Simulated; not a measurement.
# NdCuGa3, r2SCAN: a self-consistent calculation at fixed positions

Program: an electronic-structure code (development build), plane waves with its own PAW datasets. The cell is a slab in vacuum. It was generated, and needn't be a real material.

## Input

Lengths are in Å, energies in eV and positions fractional. Keys for the starting density, mixing and convergence are left out.

```yaml
crystal:
  lattice:
    - [4.166603, 0.0, 0.0]
    - [2.085614, 5.596443, 0.0]
    - [0.0, 0.0, 20.15981354]
  atoms:
    - { symbol: Nd, position: [0.999727, 0.873824, 0.5057809] }
    - { symbol: Cu, position: [0.409037, 0.243023, 0.57836912] }
    - { symbol: Ga, position: [0.343659, 0.289601, 0.45918512] }
    - { symbol: Ga, position: [0.809079, 0.465613, 0.55830282] }
    - { symbol: Ga, position: [0.767876, 0.540263, 0.42163088] }
kpoints:
  mp_grid: { grid: [5, 3, 1], shift: [0.5, 0.5, 0.0] }
magnetization:
  spin_polarized: false
scf:
  occupations: { method: fermi_dirac, width: 0.0447 }
hamiltonian:
  pseudopotentials: { kind: paw }
  xc: r2scan
efield:
  axis: 3
  dipole_correction: true
basis:
  ecutwfc: 500
```

## Result

- Free energy: -25342.7333 eV per cell, -5068.5467 eV per atom (its zero depends on the PAW datasets)
- Energy extrapolated to zero smearing: -25342.6711 eV per cell
- Valence electrons: 72
- k-points at the start of the run: 8
- Spin: not polarised

Electrons near each atom are the smooth valence density's integral over a sphere (radii in Å: Nd 1.40, Cu 1.40, Ga 1.40). The spheres may overlap, only waves up to 11 Å⁻¹ are summed, and the values aren't ionic charges.

| Atom | Electrons |
|---|---|
| Nd 1 | 11.43 |
| Cu 2 | 18.45 |
| Ga 3 | 12.03 |
| Ga 4 | 11.98 |
| Ga 5 | 11.87 |

Long-wave Fourier components of the smooth valence density, as its integral over the cell times exp(-iG·r), in electrons:

| h k l | d, Å | Re | Im |
|---|---|---|---|
| 0 0 1 | 20.160 | -66.1 | 4.68 |
| 0 0 2 | 10.080 | 50.1 | -8.14 |
| 0 0 3 | 6.720 | -28.3 | 9.51 |
| 0 1 0 | 5.596 | -16.9 | -20.5 |
| 0 1 1 | 5.393 | 22.1 | 20.7 |
| 0 1 -1 | 5.393 | 7.41 | 15.7 |
| 0 0 4 | 5.040 | 6.24 | -8.48 |
| 0 1 2 | 4.893 | -21.3 | -16.0 |
| 0 1 -2 | 4.893 | 3.31 | -7.83 |
| 0 1 3 | 4.300 | 14.4 | 7.46 |
| 0 1 -3 | 4.300 | -12.2 | -0.95 |
| 0 0 5 | 4.032 | 11.6 | 5.35 |
| 1 1 0 | 3.905 | -15.6 | 7.09 |
| 1 0 0 | 3.904 | -5.94 | 2.64 |

This state isn't known to be the ground state.
